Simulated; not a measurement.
# Rb2S2I4Br2, a composed functional: a self-consistent calculation at fixed positions

Program: an electronic-structure code (development build), plane waves with its own PAW datasets. The cell is a known structure type with other elements put in, then strained and with its atoms displaced. It was generated, and needn't be a real material.

## Input

Lengths are in Å, energies in eV and positions fractional. Keys for the starting density, mixing and convergence are left out.

```yaml
crystal:
  lattice:
    - [5.453561, -0.064347, 0.08503]
    - [-0.173664, 14.855615, -0.61571]
    - [-0.120184, -0.204934, 5.16317]
  atoms:
    - { symbol: Rb, position: [0.041209, 0.019315, 0.529231] }
    - { symbol: Rb, position: [0.99362, 0.493972, 0.438301] }
    - { symbol: S, position: [0.369578, 0.25329, 0.510371] }
    - { symbol: S, position: [0.619697, 0.765171, 0.453895] }
    - { symbol: I, position: [0.971316, 0.141454, 0.000334] }
    - { symbol: I, position: [0.95371, 0.656103, 0.010358] }
    - { symbol: I, position: [0.042056, 0.862367, 0.014538] }
    - { symbol: I, position: [0.992635, 0.351382, 0.020412] }
    - { symbol: Br, position: [0.542484, 0.985114, 0.534924] }
    - { symbol: Br, position: [0.513993, 0.485312, 0.496176] }
kpoints:
  mp_grid: { grid: [4, 2, 4], shift: [0.5, 0.5, 0.5] }
magnetization:
  spin_polarized: false
scf:
  occupations: { method: fermi_dirac, width: 0.0853 }
  lower_state_search: "off"
hamiltonian:
  pseudopotentials: { kind: paw }
  xc: { exchange: r2scan, correlation: pbe }
basis:
  ecutwfc: 500
```

## Result

- Free energy: -44057.1208 eV per cell, -4405.7121 eV per atom (its zero depends on the PAW datasets)
- Energy extrapolated to zero smearing: -44056.8667 eV per cell
- Valence electrons: 112
- k-points at the start of the run: 16
- Spin: not polarised

Electrons near each atom are the smooth valence density's integral over a sphere (radii in Å: Rb 1.40, S 1.32, I 1.40, Br 1.40). The spheres may overlap, only waves up to 11 Å⁻¹ are summed, and the values aren't ionic charges.

| Atom | Electrons |
|---|---|
| Rb 1 | 7.63 |
| Rb 2 | 7.64 |
| S 3 | 4.76 |
| S 4 | 4.73 |
| I 5 | 14.98 |
| I 6 | 14.92 |
| I 7 | 14.93 |
| I 8 | 14.97 |
| Br 9 | 6.08 |
| Br 10 | 6.13 |

Long-wave Fourier components of the smooth valence density, as its integral over the cell times exp(-iG·r), in electrons:

| h k l | d, Å | Re | Im |
|---|---|---|---|
| 0 1 0 | 14.816 | 2.51 | -1.20 |
| 0 2 0 | 7.408 | 0.80 | 2.92 |
| 1 0 0 | 5.453 | 51.2 | 3.77 |
| 1 -1 0 | 5.159 | 6.09 | -2.28 |
| 0 0 1 | 5.152 | 23.4 | -5.25 |
| 1 1 0 | 5.077 | -3.20 | -5.67 |
| 0 1 -1 | 4.993 | -0.41 | -4.07 |
| 0 3 0 | 4.939 | 1.08 | -3.86 |
| 0 1 1 | 4.748 | 2.99 | 6.64 |
| 1 -2 0 | 4.444 | -12.5 | 1.65 |
| 0 2 -1 | 4.400 | -28.5 | -2.75 |
| 1 2 0 | 4.340 | 2.22 | -3.38 |
| 0 2 1 | 4.078 | -22.5 | 0.36 |
| 1 0 -1 | 3.762 | 47.6 | 7.57 |

This state isn't known to be the ground state.
